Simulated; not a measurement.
# SbO6EuBa2, PBE: a self-consistent calculation at fixed positions

Program: an electronic-structure code (development build), plane waves with its own PAW datasets. The cell matches entry 1535913 of the Crystallography Open Database, at 0.994 times its volume per atom.

## Input

Lengths are in Å, energies in eV and positions fractional. Keys for the starting density, mixing and convergence are left out.

```yaml
crystal:
  lattice:
    - [0.0, 4.235872, 4.235872]
    - [4.235872, 0.0, 4.235872]
    - [4.235872, 4.235872, 0.0]
  atoms:
    - { symbol: Sb, position: [0.0, 0.0, 0.0] }
    - { symbol: O, position: [0.765, 0.235, 0.235] }
    - { symbol: O, position: [0.235, 0.765, 0.235] }
    - { symbol: O, position: [0.235, 0.765, 0.765] }
    - { symbol: O, position: [0.765, 0.235, 0.765] }
    - { symbol: O, position: [0.235, 0.235, 0.765] }
    - { symbol: O, position: [0.765, 0.765, 0.235] }
    - { symbol: Eu, position: [0.5, 0.5, 0.5] }
    - { symbol: Ba, position: [0.25, 0.25, 0.25] }
    - { symbol: Ba, position: [0.75, 0.75, 0.75] }
kpoints:
  mp_grid: { grid: [4, 4, 4], shift: [0.0, 0.0, 0.0] }
magnetization:
  spin_polarized: false
scf:
  occupations: { method: fermi_dirac }
  lower_state_search: "off"
hamiltonian:
  pseudopotentials: { kind: paw }
  xc: pbe
basis:
  ecutwfc: 420
```

## Result

- Free energy: -30558.6415 eV per cell, -3055.8642 eV per atom (its zero depends on the PAW datasets)
- Energy extrapolated to zero smearing: -30558.2009 eV per cell
- Valence electrons: 88
- k-points at the start of the run: 8
- Spin: not polarised

Electrons near each atom are the smooth valence density's integral over a sphere (radii in Å: Sb 1.40, O 0.95, Eu 1.40, Ba 1.40). The spheres may overlap, only waves up to 11 Å⁻¹ are summed, and the values aren't ionic charges.

| Atom | Electrons |
|---|---|
| Sb 1 | 13.99 |
| O 2 | 5.72 |
| O 3 | 5.72 |
| O 4 | 5.72 |
| O 5 | 5.72 |
| O 6 | 5.72 |
| O 7 | 5.72 |
| Eu 8 | 15.04 |
| Ba 9 | 7.36 |
| Ba 10 | 7.36 |

Long-wave Fourier components of the smooth valence density, as its integral over the cell times exp(-iG·r), in electrons:

| h k l | d, Å | Re | Im |
|---|---|---|---|
| 0 0 1 | 4.891 | 1.57 | 0.00 |
| 0 1 0 | 4.891 | 1.57 | 0.00 |
| 1 0 0 | 4.891 | 1.57 | 0.00 |
| 1 1 1 | 4.891 | 1.57 | 0.00 |
| 0 1 1 | 4.236 | 22.9 | 0.00 |
| 1 0 1 | 4.236 | 22.9 | 0.00 |
| 1 1 0 | 4.236 | 22.9 | 0.00 |
| 0 1 -1 | 2.995 | 16.3 | 0.00 |
| 1 0 -1 | 2.995 | 16.3 | 0.00 |
| 1 1 2 | 2.995 | 16.3 | 0.00 |
| 1 2 1 | 2.995 | 16.3 | 0.00 |
| 1 -1 0 | 2.995 | 16.3 | 0.00 |
| 2 1 1 | 2.995 | 16.3 | 0.00 |
| 0 1 2 | 2.554 | -1.30 | 0.00 |

This state isn't known to be the ground state.
